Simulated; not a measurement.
# P4Nb5Pd4, r2SCAN: a self-consistent calculation at fixed positions

Program: an electronic-structure code (development build), plane waves with its own PAW datasets. The cell is a known structure type with other elements put in, then strained and with its atoms displaced. It was generated, and needn't be a real material.

## Input

Lengths are in Å, energies in eV and positions fractional. Keys for the starting density, mixing and convergence are left out.

```yaml
crystal:
  lattice:
    - [-0.104077, 0.068886, 3.754399]
    - [5.044116, -5.07327, 1.638645]
    - [5.219853, 5.144931, -1.925735]
  atoms:
    - { symbol: P, position: [0.204463, 0.836694, 0.277283] }
    - { symbol: P, position: [0.061009, 0.673799, 0.812055] }
    - { symbol: P, position: [0.656118, 0.238736, 0.703795] }
    - { symbol: P, position: [0.952154, 0.307324, 0.180624] }
    - { symbol: Nb, position: [0.384657, 0.901815, 0.683015] }
    - { symbol: Nb, position: [0.349926, 0.317234, 0.925668] }
    - { symbol: Nb, position: [0.612069, 0.063436, 0.300094] }
    - { symbol: Nb, position: [0.759368, 0.671957, 0.124461] }
    - { symbol: Pd, position: [0.150812, 0.26113, 0.520767] }
    - { symbol: Pd, position: [0.448477, 0.453029, 0.317698] }
    - { symbol: Pd, position: [0.875005, 0.702021, 0.45147] }
    - { symbol: Pd, position: [0.618632, 0.54113, 0.729257] }
    - { symbol: Nb, position: [0.034123, 0.995593, 0.981859] }
kpoints:
  mp_grid: { grid: [5, 3, 3], shift: [0.5, 0.0, 0.5] }
magnetization:
  spin_polarized: false
scf:
  occupations: { method: fermi_dirac }
  lower_state_search: "off"
hamiltonian:
  pseudopotentials: { kind: paw }
  xc: r2scan
basis:
  ecutwfc: 500
```

## Result

- Free energy: -53803.2634 eV per cell, -4138.7126 eV per atom (its zero depends on the PAW datasets)
- Energy extrapolated to zero smearing: -53803.1629 eV per cell
- Valence electrons: 157
- k-points at the start of the run: 23
- Spin: not polarised

Electrons near each atom are the smooth valence density's integral over a sphere (radii in Å: P 1.39, Nb 1.40, Pd 1.40). The spheres may overlap, only waves up to 11 Å⁻¹ are summed, and the values aren't ionic charges.

| Atom | Electrons |
|---|---|
| P 1 | 5.40 |
| P 2 | 5.54 |
| P 3 | 5.81 |
| P 4 | 5.16 |
| Nb 5 | 11.26 |
| Nb 6 | 11.53 |
| Nb 7 | 11.44 |
| Nb 8 | 11.56 |
| Pd 9 | 17.87 |
| Pd 10 | 17.69 |
| Pd 11 | 17.73 |
| Pd 12 | 18.14 |
| Nb 13 | 11.46 |

Long-wave Fourier components of the smooth valence density, as its integral over the cell times exp(-iG·r), in electrons:

| h k l | d, Å | Re | Im |
|---|---|---|---|
| 0 0 1 | 7.316 | -18.3 | -3.59 |
| 0 1 0 | 7.204 | -17.6 | 0.06 |
| 0 1 -1 | 5.141 | 8.40 | 0.72 |
| 0 1 1 | 5.126 | 8.96 | -0.72 |
| 0 0 2 | 3.658 | -4.95 | 9.09 |
| 0 2 0 | 3.602 | -1.74 | -1.73 |
| 1 0 -1 | 3.586 | -7.11 | 4.09 |
| 1 0 0 | 3.564 | -9.81 | 2.48 |
| 1 1 -1 | 3.480 | -6.03 | -2.49 |
| 1 1 0 | 3.458 | -9.91 | -1.77 |
| 0 1 -2 | 3.265 | 5.74 | -2.00 |
| 0 1 2 | 3.258 | 17.2 | -12.6 |
| 0 2 -1 | 3.235 | 16.5 | 1.65 |
| 0 2 1 | 3.228 | 10.1 | 3.27 |

This state isn't known to be the ground state.
